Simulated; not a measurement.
# SiF4, r2SCANh: a self-consistent calculation at fixed positions

Program: an electronic-structure code (development build), plane waves with its own PAW datasets. The cell matches entry 1010134 of the Crystallography Open Database, at 0.980 times its volume per atom.

## Input

Lengths are in Å, energies in eV and positions fractional. Keys for the starting density, mixing and convergence are left out.

```yaml
crystal:
  lattice:
    - [-2.687054, 2.687054, 2.687054]
    - [2.687054, -2.687054, 2.687054]
    - [2.687054, 2.687054, -2.687054]
  atoms:
    - { symbol: Si, position: [0.0, 0.0, 0.0] }
    - { symbol: F, position: [0.344, 0.344, 0.344] }
    - { symbol: F, position: [0.656, 0.0, 0.0] }
    - { symbol: F, position: [0.0, 0.0, 0.656] }
    - { symbol: F, position: [0.0, 0.656, 0.0] }
kpoints:
  mp_grid: { grid: [3, 3, 3], shift: [0, 0, 0] }
magnetization:
  spin_polarized: false
scf:
  occupations: { method: fermi_dirac, width: 0.0101 }
hamiltonian:
  pseudopotentials: { kind: paw }
  xc: r2scanh
basis:
  ecutwfc: 500
```

## Result

The hybrid ran on the mesh above. Its free energy and density were then corrected to a 5×5×5 mesh, by adding the change that an r2SCAN run showed between the two meshes.

- Free energy: -3882.5388 eV per cell, -776.5078 eV per atom (its zero depends on the PAW datasets)
- Valence electrons: 32
- k-points at the start of the run: 4
- Spin: not polarised

Electrons near each atom are the smooth valence density's integral over a sphere (radii in Å: Si 1.40, F 0.96). The spheres may overlap, only waves up to 11 Å⁻¹ are summed, and the values aren't ionic charges.

| Atom | Electrons |
|---|---|
| Si 1 | 7.77 |
| F 2 | 6.82 |
| F 3 | 6.82 |
| F 4 | 6.82 |
| F 5 | 6.82 |

Long-wave Fourier components of the smooth valence density, as its integral over the cell times exp(-iG·r), in electrons:

| h k l | d, Å | Re | Im |
|---|---|---|---|
| 0 0 1 | 3.800 | 6.72 | 0.00 |
| 0 1 0 | 3.800 | 6.72 | 0.00 |
| 0 1 -1 | 3.800 | 6.72 | 0.00 |
| 1 0 0 | 3.800 | 6.72 | 0.00 |
| 1 0 -1 | 3.800 | 6.72 | 0.00 |
| 1 -1 0 | 3.800 | 6.72 | 0.00 |
| 1 1 -1 | 2.687 | -10.8 | 0.00 |
| 1 -1 1 | 2.687 | -10.8 | 0.00 |
| 1 -1 -1 | 2.687 | -10.8 | 0.00 |
| 0 1 1 | 2.194 | -1.96 | 11.5 |
| 0 1 -2 | 2.194 | -1.96 | 11.5 |
| 0 2 -1 | 2.194 | -1.96 | -11.5 |
| 1 0 1 | 2.194 | -1.96 | 11.5 |
| 1 0 -2 | 2.194 | -1.96 | 11.5 |

This state isn't known to be the ground state.
